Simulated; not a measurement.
# ErS2Tl, LDA +U with spin-orbit coupling: a self-consistent calculation at fixed positions

Program: an electronic-structure code (development build), plane waves with its own PAW datasets. The cell is strained, with displaced atoms. It was generated, and needn't be a real material.

## Input

Lengths are in Å, energies in eV and positions fractional. Keys for the starting density, mixing and convergence are left out.

```yaml
crystal:
  lattice:
    - [1.970176, 3.416309, -0.011438]
    - [-1.96724, 3.414614, -0.007061]
    - [-0.009244, -2.297143, 7.436552]
  atoms:
    - { symbol: Er, position: [0.994013, 0.021098, 0.997685], spin: 3, spin_axis: [-0.00119, -0.29514, 0.95545] }
    - { symbol: S, position: [0.320061, 0.219751, 0.806178] }
    - { symbol: S, position: [0.750377, 0.668194, 0.192635] }
    - { symbol: Tl, position: [0.465351, 0.517806, 0.480073] }
kpoints:
  mp_grid: { grid: [5, 5, 3], shift: [0.0, 0.5, 0.5] }
magnetization:
  noncollinear: true
  spin_orbit: true
scf:
  occupations: { method: fermi_dirac }
hamiltonian:
  pseudopotentials: { kind: paw_fr }
  xc: lda
  hubbard:
    projectors: all-electron-ortho-atomic
    sites: [{ species: Er, l: f, u: 5.27, j: 0.52 }]
basis:
  ecutwfc: 420
```

## Result

- Free energy: -24801.5587 eV per cell, -6200.3897 eV per atom (its zero depends on the PAW datasets)
- Energy extrapolated to zero smearing: -24801.5575 eV per cell
- Valence electrons: 47
- k-points at the start of the run: 75
- Spin: spinor wavefunctions
- Total spin moment of the cell: about (0.4, -2.3, 1.2) μB

Electrons near each atom are the smooth valence density's integral over a sphere (radii in Å: Er 1.40, S 1.32, Tl 1.40). The spheres may overlap, only waves up to 11 Å⁻¹ are summed, and the values aren't ionic charges. The spin moments are the program's own, under a smooth weight round each atom that overlaps its neighbours', so an atom can show some of a neighbour's spin and they needn't add up to the total.

| Atom | Electrons | Spin moment (x, y, z), μB |
|---|---|---|
| Er 1 | 19.96 | 0.37, -2.21, 1.16 |
| S 2 | 5.36 | 0.00, -0.01, 0.00 |
| S 3 | 5.39 | 0.00, -0.01, 0.00 |
| Tl 4 | 11.17 | 0.00, 0.00, 0.00 |

Eigenvalues of the Hubbard occupation matrices (spin and orbital together):

- Er 1 4f: 0.01 0.01 0.03 1.00 1.00 1.00 1.00 1.00 1.00 1.00 1.00 1.00 1.00 1.00

Long-wave Fourier components of the smooth valence density, as its integral over the cell times exp(-iG·r), in electrons:

| h k l | d, Å | Re | Im |
|---|---|---|---|
| 0 0 1 | 7.430 | 12.4 | -1.10 |
| 0 0 2 | 3.715 | 18.9 | 2.50 |
| 1 1 -1 | 3.379 | 7.70 | -1.53 |
| 1 0 0 | 3.371 | 6.43 | -0.75 |
| 0 1 0 | 3.370 | 6.56 | -1.58 |
| 1 0 -1 | 3.267 | 16.7 | 2.41 |
| 0 1 -1 | 3.261 | 16.7 | -6.05 |
| 1 1 0 | 3.261 | 16.9 | -1.39 |
| 1 1 -2 | 2.919 | 25.4 | -2.09 |
| 0 1 1 | 2.908 | 24.7 | -0.03 |
| 1 0 1 | 2.904 | 24.4 | 2.04 |
| 1 0 -2 | 2.716 | 5.17 | 0.82 |
| 0 1 -2 | 2.710 | 5.29 | -0.83 |
| 1 1 1 | 2.704 | 4.41 | -2.89 |

This state isn't known to be the ground state. An open f shell has many self-consistent states, and a run often ends in a higher one.
